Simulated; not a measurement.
# BFH2, a composed functional: a self-consistent calculation at fixed positions

Program: an electronic-structure code (development build), plane waves with its own PAW datasets. The system is an isolated atom, molecule or cluster in a periodic box.

## Input

Lengths are in Å, energies in eV and positions fractional. Keys for the starting density, mixing and convergence are left out.

```yaml
crystal:
  lattice:
    - [9.988254, 0.0, 0.0]
    - [0.0, 8.598382, 0.0]
    - [0.0, 0.0, 9.721637]
  atoms:
    - { symbol: B, position: [0.515736131, 0.502710236, 0.46839581] }
    - { symbol: F, position: [0.399290917, 0.536166358, 0.41352817] }
    - { symbol: H, position: [0.520610048, 0.505995779, 0.589758488] }
    - { symbol: H, position: [0.600709083, 0.463833642, 0.410241512] }
kpoints:
  mp_grid: { grid: [1, 1, 1], shift: [0.0, 0.0, 0.0] }
magnetization:
  spin_polarized: false
scf:
  occupations: { method: fermi_dirac }
  lower_state_search: "off"
hamiltonian:
  pseudopotentials: { kind: paw }
  xc: { exchange: { slater: 0.52, rpbe: 0.48 }, correlation: vwn5 }
basis:
  ecutwfc: 420
```

## Result

- Free energy: -993.8501 eV per cell, -248.4625 eV per atom (its zero depends on the PAW datasets)
- Energy extrapolated to zero smearing: -993.8501 eV per cell
- Valence electrons: 12
- k-points at the start of the run: 1
- Spin: not polarised

Electrons near each atom are the smooth valence density's integral over a sphere (radii in Å: B 1.15, F 0.96, H 0.66). The spheres may overlap, only waves up to 11 Å⁻¹ are summed, and the values aren't ionic charges.

| Atom | Electrons |
|---|---|
| B 1 | 4.40 |
| F 2 | 6.82 |
| H 3 | 0.82 |
| H 4 | 0.91 |

Long-wave Fourier components of the smooth valence density, as its integral over the cell times exp(-iG·r), in electrons:

| h k l | d, Å | Re | Im |
|---|---|---|---|
| 1 0 0 | 9.988 | -9.96 | -3.14 |
| 0 0 1 | 9.722 | -10.1 | -4.07 |
| 0 1 0 | 8.598 | -11.2 | 1.41 |
| 1 0 1 | 6.967 | 6.62 | 5.76 |
| 1 0 -1 | 6.967 | 10.2 | -0.56 |
| 1 1 0 | 6.516 | 10.4 | 1.84 |
| 1 -1 0 | 6.516 | 8.26 | 4.07 |
| 0 1 1 | 6.441 | 10.1 | 2.63 |
| 0 1 -1 | 6.441 | 8.82 | -4.98 |
| 1 1 1 | 5.413 | -7.57 | -5.00 |
| 1 1 -1 | 5.413 | -9.94 | 1.97 |
| 1 -1 1 | 5.413 | -4.81 | -5.81 |
| 1 -1 -1 | 5.413 | -9.21 | -0.95 |
| 2 0 0 | 4.994 | 5.04 | 4.61 |

This state isn't known to be the ground state.
